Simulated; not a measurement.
# YO6Sr2Nb, PBE: a self-consistent calculation at fixed positions

Program: an electronic-structure code (development build), plane waves with its own PAW datasets. The cell is a known structure type with other elements put in, at an estimated volume. It was generated, and needn't be a real material.

## Input

Lengths are in Å, energies in eV and positions fractional. Keys for the starting density, mixing and convergence are left out.

```yaml
crystal:
  lattice:
    - [0.0, 4.074638, 4.074638]
    - [4.074638, 0.0, 4.074638]
    - [4.074638, 4.074638, 0.0]
  atoms:
    - { symbol: "Y", position: [0.0, 0.0, 0.0] }
    - { symbol: O, position: [0.7335, 0.2665, 0.2665] }
    - { symbol: O, position: [0.2665, 0.7335, 0.2665] }
    - { symbol: O, position: [0.2665, 0.7335, 0.7335] }
    - { symbol: O, position: [0.7335, 0.2665, 0.7335] }
    - { symbol: O, position: [0.2665, 0.2665, 0.7335] }
    - { symbol: O, position: [0.7335, 0.7335, 0.2665] }
    - { symbol: Sr, position: [0.25, 0.25, 0.25] }
    - { symbol: Sr, position: [0.75, 0.75, 0.75] }
    - { symbol: Nb, position: [0.5, 0.5, 0.5] }
kpoints:
  mp_grid: { grid: [4, 4, 4], shift: [0.0, 0.0, 0.0] }
magnetization:
  spin_polarized: false
scf:
  occupations: { method: fermi_dirac }
  lower_state_search: "off"
hamiltonian:
  pseudopotentials: { kind: paw }
  xc: pbe
basis:
  ecutwfc: 420
```

## Result

- Free energy: -18908.7311 eV per cell, -1890.8731 eV per atom (its zero depends on the PAW datasets)
- Energy extrapolated to zero smearing: -18908.7311 eV per cell
- Valence electrons: 80
- k-points at the start of the run: 8
- Spin: not polarised

Electrons near each atom are the smooth valence density's integral over a sphere (radii in Å: Y 1.40, O 0.95, Sr 1.40, Nb 1.40). The spheres may overlap, only waves up to 11 Å⁻¹ are summed, and the values aren't ionic charges.

| Atom | Electrons |
|---|---|
| Y 1 | 9.43 |
| O 2 | 5.80 |
| O 3 | 5.80 |
| O 4 | 5.80 |
| O 5 | 5.80 |
| O 6 | 5.80 |
| O 7 | 5.80 |
| Sr 8 | 7.99 |
| Sr 9 | 7.99 |
| Nb 10 | 12.90 |

Long-wave Fourier components of the smooth valence density, as the integral over the cell of the density times exp(-iG·r), in electrons:

| h k l | d, Å | Re | Im |
|---|---|---|---|
| 0 0 1 | 4.705 | -5.09 | 0.00 |
| 0 1 0 | 4.705 | -5.09 | 0.00 |
| 1 0 0 | 4.705 | -5.09 | 0.00 |
| 1 1 1 | 4.705 | -5.09 | 0.00 |
| 0 1 1 | 4.075 | 14.1 | 0.00 |
| 1 0 1 | 4.075 | 14.1 | 0.00 |
| 1 1 0 | 4.075 | 14.1 | 0.00 |
| 0 1 -1 | 2.881 | 11.8 | 0.00 |
| 1 0 -1 | 2.881 | 11.8 | 0.00 |
| 1 1 2 | 2.881 | 11.8 | 0.00 |
| 1 2 1 | 2.881 | 11.8 | 0.00 |
| 1 -1 0 | 2.881 | 11.8 | 0.00 |
| 2 1 1 | 2.881 | 11.8 | 0.00 |
| 0 1 2 | 2.457 | -0.31 | 0.00 |

This state isn't known to be the ground state.
